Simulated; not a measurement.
# Cl6HfTe4, LDA: a self-consistent calculation at fixed positions

Program: an electronic-structure code (development build), plane waves with its own PAW datasets. The cell is disordered. It was generated, and needn't be a real material.

## Input

Lengths are in Å, energies in eV and positions fractional. Keys for the starting density, mixing and convergence are left out.

```yaml
crystal:
  lattice:
    - [7.319785, 0.544794, -0.697958]
    - [-0.075965, 6.300546, -0.530366]
    - [1.01613, 0.546567, 7.564108]
  atoms:
    - { symbol: Cl, position: [0.333803, 0.146207, 0.127643] }
    - { symbol: Cl, position: [0.303112, 0.953857, 0.784616] }
    - { symbol: Hf, position: [0.643678, 0.937899, 0.461625] }
    - { symbol: Cl, position: [0.506798, 0.391316, 0.85843] }
    - { symbol: Cl, position: [0.78176, 0.430249, 0.58055] }
    - { symbol: Cl, position: [0.577956, 0.454257, 0.245535] }
    - { symbol: Cl, position: [0.948508, 0.267562, 0.251585] }
    - { symbol: Te, position: [0.245105, 0.351792, 0.543428] }
    - { symbol: Te, position: [0.145978, 0.856232, 0.405765] }
    - { symbol: Te, position: [0.117975, 0.591306, 0.99117] }
    - { symbol: Te, position: [0.880164, 0.093746, 0.871387] }
kpoints:
  mp_grid: { grid: [3, 3, 3], shift: [0.0, 0.0, 0.0] }
magnetization:
  spin_polarized: false
scf:
  occupations: { method: fermi_dirac }
  lower_state_search: "off"
hamiltonian:
  pseudopotentials: { kind: paw }
  xc: lda
basis:
  ecutwfc: 420
```

## Result

- Free energy: -49043.7760 eV per cell, -4458.5251 eV per atom (its zero depends on the PAW datasets)
- Energy extrapolated to zero smearing: -49043.5686 eV per cell
- Valence electrons: 132
- k-points at the start of the run: 14
- Spin: not polarised

Electrons near each atom are the smooth valence density's integral over a sphere (radii in Å: Cl 1.28, Hf 1.40, Te 1.40). The spheres may overlap, only waves up to 11 Å⁻¹ are summed, and the values aren't ionic charges.

| Atom | Electrons |
|---|---|
| Cl 1 | 6.01 |
| Cl 2 | 6.00 |
| Hf 3 | 23.29 |
| Cl 4 | 5.97 |
| Cl 5 | 6.01 |
| Cl 6 | 6.00 |
| Cl 7 | 6.02 |
| Te 8 | 13.72 |
| Te 9 | 13.77 |
| Te 10 | 13.70 |
| Te 11 | 13.73 |

Long-wave Fourier components of the smooth valence density, as its integral over the cell times exp(-iG·r), in electrons:

| h k l | d, Å | Re | Im |
|---|---|---|---|
| 0 0 1 | 7.643 | -20.2 | -1.63 |
| 1 0 0 | 7.348 | 5.63 | -6.94 |
| 0 1 0 | 6.307 | 14.2 | -8.71 |
| 1 0 1 | 5.419 | 14.4 | -4.96 |
| 1 0 -1 | 5.183 | 16.1 | -9.76 |
| 1 1 0 | 4.961 | -0.65 | 17.3 |
| 0 1 -1 | 4.904 | -24.1 | -5.93 |
| 0 1 1 | 4.826 | -9.72 | -8.32 |
| 1 -1 0 | 4.628 | -7.17 | 14.2 |
| 1 1 1 | 4.194 | 16.8 | 5.34 |
| 1 1 -1 | 4.129 | 22.6 | -3.12 |
| 1 -1 1 | 4.031 | -10.8 | -6.76 |
| 1 -1 -1 | 3.890 | 1.00 | -11.6 |
| 0 0 2 | 3.822 | 29.5 | 23.6 |

This state isn't known to be the ground state.
